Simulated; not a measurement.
# Cr2N2, r2SCAN +U: a self-consistent calculation at fixed positions

Program: an electronic-structure code (development build), plane waves with its own PAW datasets. The cell is a known structure type with other elements put in, at an estimated volume. It was generated, and needn't be a real material.

## Input

Lengths are in Å, energies in eV and positions fractional. Keys for the starting density, mixing and convergence are left out.

```yaml
crystal:
  lattice:
    - [2.13066925, 2.13066925, 0.0]
    - [-2.13066925, 2.13066925, 0.0]
    - [0.0, 0.0, 4.26133849]
  atoms:
    - { symbol: Cr, position: [0.0, 0.0, 0.0], spin: 3.0 }
    - { symbol: Cr, position: [0.5, 0.5, 0.5], spin: -3.0 }
    - { symbol: "N", position: [0.0, 0.0, 0.5] }
    - { symbol: "N", position: [0.5, 0.5, 0.0] }
kpoints:
  mp_grid: { grid: [6, 6, 4], shift: [0.0, 0.0, 0.5] }
magnetization:
  spin_polarized: true
scf:
  occupations: { method: fermi_dirac }
hamiltonian:
  pseudopotentials: { kind: paw }
  xc: r2scan
  hubbard:
    projectors: all-electron-ortho-atomic
    sites: [{ species: Cr, l: d, u_eff: 6.48 }]
basis:
  ecutwfc: 500
```

## Result

- Free energy: -7530.9565 eV per cell, -1882.7391 eV per atom (its zero depends on the PAW datasets)
- Energy extrapolated to zero smearing: -7530.9562 eV per cell
- Valence electrons: 38
- k-points at the start of the run: 20
- Spin: collinear
- Total spin moment of the cell: about 0.0 μB

Electrons near each atom are the smooth valence density's integral over a sphere (radii in Å: Cr 1.40, N 1.02). The spheres may overlap, only waves up to 11 Å⁻¹ are summed, and the values aren't ionic charges. The spin moments are the program's own, from other spheres that don't overlap.

| Atom | Electrons | Spin moment, μB |
|---|---|---|
| Cr 1 | 13.57 | 2.66 |
| Cr 2 | 13.57 | -2.66 |
| N 3 | 5.05 | 0.04 |
| N 4 | 5.05 | -0.04 |

Long-wave Fourier components of the smooth valence density, as its integral over the cell times exp(-iG·r), in electrons:

| h k l | d, Å | Re | Im |
|---|---|---|---|
| 0 1 1 | 2.460 | 10.3 | 0.00 |
| 0 1 -1 | 2.460 | 10.3 | 0.00 |
| 1 0 1 | 2.460 | 10.3 | 0.00 |
| 1 0 -1 | 2.460 | 10.3 | 0.00 |
| 1 1 0 | 2.131 | 18.8 | 0.00 |
| 1 -1 0 | 2.131 | 18.8 | 0.00 |
| 0 0 2 | 2.131 | 18.8 | 0.00 |
| 0 2 0 | 1.507 | 11.1 | 0.00 |
| 2 0 0 | 1.507 | 11.1 | 0.00 |
| 1 1 2 | 1.507 | 11.1 | 0.00 |
| 1 1 -2 | 1.507 | 11.1 | 0.00 |
| 1 -1 2 | 1.507 | 11.1 | 0.00 |
| 1 -1 -2 | 1.507 | 11.1 | 0.00 |
| 1 2 1 | 1.285 | 5.52 | 0.00 |

This state isn't known to be the ground state.
